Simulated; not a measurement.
# Br6B2, RPBE: a self-consistent calculation at fixed positions

Program: an electronic-structure code (development build), plane waves with its own PAW datasets. The cell matches entry 1511461 of the Crystallography Open Database, at 1.041 times its volume per atom.

## Input

Lengths are in Å, energies in eV and positions fractional. Keys for the starting density, mixing and convergence are left out.

```yaml
crystal:
  lattice:
    - [6.493171, 0.0, 0.0]
    - [-3.246586, 5.623252, 0.0]
    - [0.0, 0.0, 6.957403]
  atoms:
    - { symbol: Br, position: [0.3333, 0.0, 0.25] }
    - { symbol: Br, position: [0.3333, 0.3333, 0.75] }
    - { symbol: Br, position: [0.0, 0.3333, 0.25] }
    - { symbol: Br, position: [0.6667, 0.0, 0.75] }
    - { symbol: Br, position: [0.6667, 0.6667, 0.25] }
    - { symbol: Br, position: [0.0, 0.6667, 0.75] }
    - { symbol: B, position: [0.3333, 0.6667, 0.25] }
    - { symbol: B, position: [0.6666, 0.3333, 0.75] }
kpoints:
  mp_grid: { grid: [3, 3, 3], shift: [0.0, 0.0, 0.5] }
magnetization:
  spin_polarized: false
scf:
  occupations: { method: fermi_dirac }
  lower_state_search: "off"
hamiltonian:
  pseudopotentials: { kind: paw }
  xc: rpbe
basis:
  ecutwfc: 420
```

## Result

- Free energy: -17052.2841 eV per cell, -2131.5355 eV per atom (its zero depends on the PAW datasets)
- Energy extrapolated to zero smearing: -17052.2841 eV per cell
- Valence electrons: 48
- k-points at the start of the run: 10
- Spin: not polarised

Electrons near each atom are the smooth valence density's integral over a sphere (radii in Å: Br 1.40, B 1.15). The spheres may overlap, only waves up to 11 Å⁻¹ are summed, and the values aren't ionic charges.

| Atom | Electrons |
|---|---|
| Br 1 | 6.00 |
| Br 2 | 6.00 |
| Br 3 | 6.00 |
| Br 4 | 6.00 |
| Br 5 | 6.00 |
| Br 6 | 6.00 |
| B 7 | 2.29 |
| B 8 | 2.29 |

Long-wave Fourier components of the smooth valence density, as its integral over the cell times exp(-iG·r), in electrons:

| h k l | d, Å | Re | Im |
|---|---|---|---|
| 0 1 0 | 5.623 | -2.16 | 0.00 |
| 1 -1 0 | 5.623 | -2.16 | 0.00 |
| 1 0 0 | 5.623 | -2.16 | 0.00 |
| 0 1 1 | 4.373 | 3.19 | 0.00 |
| 0 1 -1 | 4.373 | -3.19 | 0.00 |
| 1 -1 1 | 4.373 | 3.19 | 0.00 |
| 1 -1 -1 | 4.373 | -3.19 | 0.00 |
| 1 0 1 | 4.373 | -3.19 | 0.00 |
| 1 0 -1 | 4.373 | 3.19 | 0.00 |
| 0 0 2 | 3.479 | -24.1 | 0.00 |
| 1 -2 0 | 3.247 | -7.20 | 0.00 |
| 1 1 0 | 3.247 | -7.20 | 0.00 |
| 2 -1 0 | 3.247 | -7.20 | 0.00 |
| 0 1 2 | 2.958 | 1.22 | 0.00 |

This state isn't known to be the ground state.
